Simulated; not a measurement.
# GeI3Cd, a composed functional: a self-consistent calculation at fixed positions

Program: an electronic-structure code (development build), plane waves with its own PAW datasets. The cell is a crystal's, with a point defect. It was generated, and needn't be a real material.

## Input

Lengths are in Å, energies in eV and positions fractional. Keys for the starting density, mixing and convergence are left out.

```yaml
crystal:
  lattice:
    - [6.249591, -0.023175, 0.007172]
    - [-0.023175, 6.270452, 0.028685]
    - [0.007172, 0.028685, 6.230671]
  atoms:
    - { symbol: Ge, position: [0.552435, 0.461845, 0.462387] }
    - { symbol: I, position: [0.053082, 0.56568, 0.52682] }
    - { symbol: Cd, position: [0.42688, 0.966276, 0.506945] }
    - { symbol: I, position: [0.450263, 0.50273, 0.959986] }
    - { symbol: I, position: [0.028822, 0.026205, 0.986075] }
kpoints:
  mp_grid: { grid: [3, 3, 3], shift: [0.0, 0.0, 0.0] }
magnetization:
  spin_polarized: false
scf:
  occupations: { method: fermi_dirac }
  lower_state_search: "off"
hamiltonian:
  pseudopotentials: { kind: paw }
  xc: { exchange: rpbe, correlation: vwn5 }
basis:
  ecutwfc: 420
```

## Result

- Free energy: -35405.8465 eV per cell, -7081.1693 eV per atom (its zero depends on the PAW datasets)
- Energy extrapolated to zero smearing: -35405.7364 eV per cell
- Valence electrons: 85
- k-points at the start of the run: 14
- Spin: not polarised

Electrons near each atom are the smooth valence density's integral over a sphere (radii in Å: Ge 1.40, I 1.40, Cd 1.40). The spheres may overlap, only waves up to 11 Å⁻¹ are summed, and the values aren't ionic charges.

| Atom | Electrons |
|---|---|
| Ge 1 | 12.29 |
| I 2 | 15.05 |
| Cd 3 | 18.51 |
| I 4 | 15.04 |
| I 5 | 15.00 |

Long-wave Fourier components of the smooth valence density, as its integral over the cell times exp(-iG·r), in electrons:

| h k l | d, Å | Re | Im |
|---|---|---|---|
| 0 1 0 | 6.270 | -8.33 | 4.57 |
| 1 0 0 | 6.249 | -13.1 | -16.0 |
| 0 0 1 | 6.231 | -15.2 | 5.35 |
| 1 -1 0 | 4.443 | 6.18 | -7.12 |
| 0 1 1 | 4.440 | 5.29 | -8.78 |
| 1 0 1 | 4.418 | 16.6 | 3.61 |
| 1 1 0 | 4.410 | 13.7 | -2.83 |
| 1 0 -1 | 4.407 | 10.5 | -0.30 |
| 0 1 -1 | 4.399 | 8.27 | -7.00 |
| 1 -1 -1 | 3.626 | 41.7 | 14.4 |
| 1 1 1 | 3.613 | 30.2 | 1.05 |
| 1 -1 1 | 3.609 | 37.7 | 12.6 |
| 1 1 -1 | 3.586 | 33.2 | 2.31 |
| 0 2 0 | 3.135 | 48.8 | -1.33 |

This state isn't known to be the ground state.
